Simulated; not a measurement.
# BaGa2Si2, r2SCAN: a self-consistent calculation at fixed positions

Program: an electronic-structure code (development build), plane waves with its own PAW datasets. The cell is a known structure type with other elements put in, then strained and with its atoms displaced. It was generated, and needn't be a real material.

## Input

Lengths are in Å, energies in eV and positions fractional. Keys for the starting density, mixing and convergence are left out.

```yaml
crystal:
  lattice:
    - [4.303581, -0.149912, 0.019121]
    - [-2.281618, 4.054977, 0.039361]
    - [0.030593, 0.090381, 6.940589]
  atoms:
    - { symbol: Ba, position: [0.946761, 0.944767, 0.941674], spin: 0.2 }
    - { symbol: Ga, position: [0.286168, 0.735708, 0.610224], spin: 0.2 }
    - { symbol: Ga, position: [0.696026, 0.388342, 0.357015], spin: 0.2 }
    - { symbol: Si, position: [0.358689, 0.721945, 0.231227], spin: 0.2 }
    - { symbol: Si, position: [0.716324, 0.40066, 0.790101], spin: 0.2 }
kpoints:
  mp_grid: { grid: [5, 5, 3], shift: [0.0, 0.0, 0.0] }
magnetization:
  spin_polarized: true
scf:
  occupations: { method: fermi_dirac, width: 0.0398 }
hamiltonian:
  pseudopotentials: { kind: paw }
  xc: r2scan
basis:
  ecutwfc: 500
total_charge: -1.0
```

## Result

- Free energy: -14812.5957 eV per cell, -2962.5191 eV per atom (its zero depends on the PAW datasets)
- Energy extrapolated to zero smearing: -14812.5902 eV per cell
- Valence electrons: 45
- k-points at the start of the run: 38
- Spin: collinear, with every site's spin moment under 0.01 μB

Electrons near each atom are the smooth valence density's integral over a sphere (radii in Å: Ba 1.40, Ga 1.40, Si 1.40). The spheres may overlap, only waves up to 11 Å⁻¹ are summed, and the values aren't ionic charges.

| Atom | Electrons |
|---|---|
| Ba 1 | 7.73 |
| Ga 2 | 12.07 |
| Ga 3 | 11.94 |
| Si 4 | 3.28 |
| Si 5 | 3.56 |

Long-wave Fourier components of the smooth valence density, as its integral over the cell times exp(-iG·r), in electrons:

| h k l | d, Å | Re | Im |
|---|---|---|---|
| 0 0 1 | 6.939 | -8.06 | 1.06 |
| 0 1 0 | 3.972 | -5.91 | 6.21 |
| 1 -1 0 | 3.891 | -10.3 | -6.78 |
| 1 0 0 | 3.676 | -2.66 | 1.63 |
| 0 1 1 | 3.486 | -0.54 | 3.50 |
| 0 0 2 | 3.469 | -0.09 | 3.27 |
| 0 1 -1 | 3.409 | 17.9 | -7.92 |
| 1 -1 -1 | 3.399 | 19.4 | 4.31 |
| 1 -1 1 | 3.389 | 6.33 | 1.74 |
| 1 0 1 | 3.277 | 17.1 | 5.99 |
| 1 0 -1 | 3.221 | -3.22 | -0.01 |
| 0 1 2 | 2.647 | 17.2 | -1.15 |
| 1 -1 -2 | 2.594 | -8.93 | -4.27 |
| 1 -1 2 | 2.585 | 12.2 | 8.84 |

This state isn't known to be the ground state.
